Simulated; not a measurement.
# Ce2MnN2, PBE +U: a self-consistent calculation at fixed positions

Program: an electronic-structure code (development build), plane waves with its own PAW datasets. The cell is a crystal's, with a point defect. It was generated, and needn't be a real material.

## Input

Lengths are in Å, energies in eV and positions fractional. Keys for the starting density, mixing and convergence are left out.

```yaml
crystal:
  lattice:
    - [-0.041664, 3.388509, -0.025368]
    - [3.755906, -0.045359, -0.034612]
    - [1.914623, 1.717459, -6.306152]
  atoms:
    - { symbol: Ce, position: [0.34393, 0.35981, 0.29773], spin: 1.0 }
    - { symbol: Ce, position: [0.642508, 0.646208, 0.700072], spin: 1.0 }
    - { symbol: Mn, position: [0.017547, 0.995144, 0.997085], spin: -4.5 }
    - { symbol: "N", position: [0.008762, 0.50221, 0.000477] }
    - { symbol: "N", position: [0.834116, 0.842999, 0.326563] }
kpoints:
  mp_grid: { grid: [6, 5, 3], shift: [0.0, 0.5, 0.5] }
magnetization:
  spin_polarized: true
scf:
  occupations: { method: fermi_dirac, width: 0.0346 }
hamiltonian:
  pseudopotentials: { kind: paw }
  xc: pbe
  hubbard:
    sites:
      - { species: Ce, l: f, u_eff: 7.13 }
      - { species: Mn, l: d, u_eff: 4.59 }
    projectors: all-electron-ortho-atomic
basis:
  ecutwfc: 420
```

## Result

- Free energy: -17817.1983 eV per cell, -3563.4397 eV per atom (its zero depends on the PAW datasets)
- Energy extrapolated to zero smearing: -17817.1960 eV per cell
- Valence electrons: 49
- k-points at the start of the run: 46
- Spin: collinear
- Total spin moment of the cell: about -1.5 μB

Electrons near each atom are the smooth valence density's integral over a sphere (radii in Å: Ce 1.40, Mn 1.40, N 1.02). The spheres may overlap, only waves up to 11 Å⁻¹ are summed, and the values aren't ionic charges. The spin moments are the program's own, from other spheres that don't overlap.

| Atom | Electrons | Spin moment, μB |
|---|---|---|
| Ce 1 | 9.51 | 0.95 |
| Ce 2 | 9.54 | 0.97 |
| Mn 3 | 15.06 | -3.22 |
| N 4 | 5.05 | 0.04 |
| N 5 | 4.91 | 0.00 |

Long-wave Fourier components of the smooth valence density, as the integral over the cell of the density times exp(-iG·r), in electrons:

| h k l | d, Å | Re | Im |
|---|---|---|---|
| 0 0 1 | 6.275 | 10.4 | -3.95 |
| 0 1 1 | 3.616 | 2.64 | -2.72 |
| 0 1 0 | 3.579 | 2.21 | 3.80 |
| 1 0 1 | 3.283 | 10.2 | -4.72 |
| 1 0 0 | 3.258 | 10.1 | 1.58 |
| 0 0 2 | 3.137 | 3.90 | 3.40 |
| 0 1 2 | 2.820 | 11.1 | 0.71 |
| 0 1 -1 | 2.769 | 10.7 | 0.21 |
| 1 0 2 | 2.652 | 16.4 | -0.67 |
| 1 0 -1 | 2.613 | 16.0 | -1.07 |
| 1 -1 0 | 2.546 | 15.9 | -0.60 |
| 1 1 1 | 2.485 | 15.4 | -0.22 |
| 1 -1 -1 | 2.361 | 2.56 | 0.90 |
| 1 -1 1 | 2.358 | 3.28 | -3.47 |

This state isn't known to be the ground state. An open f shell has many self-consistent states, and a run often ends in a higher one.
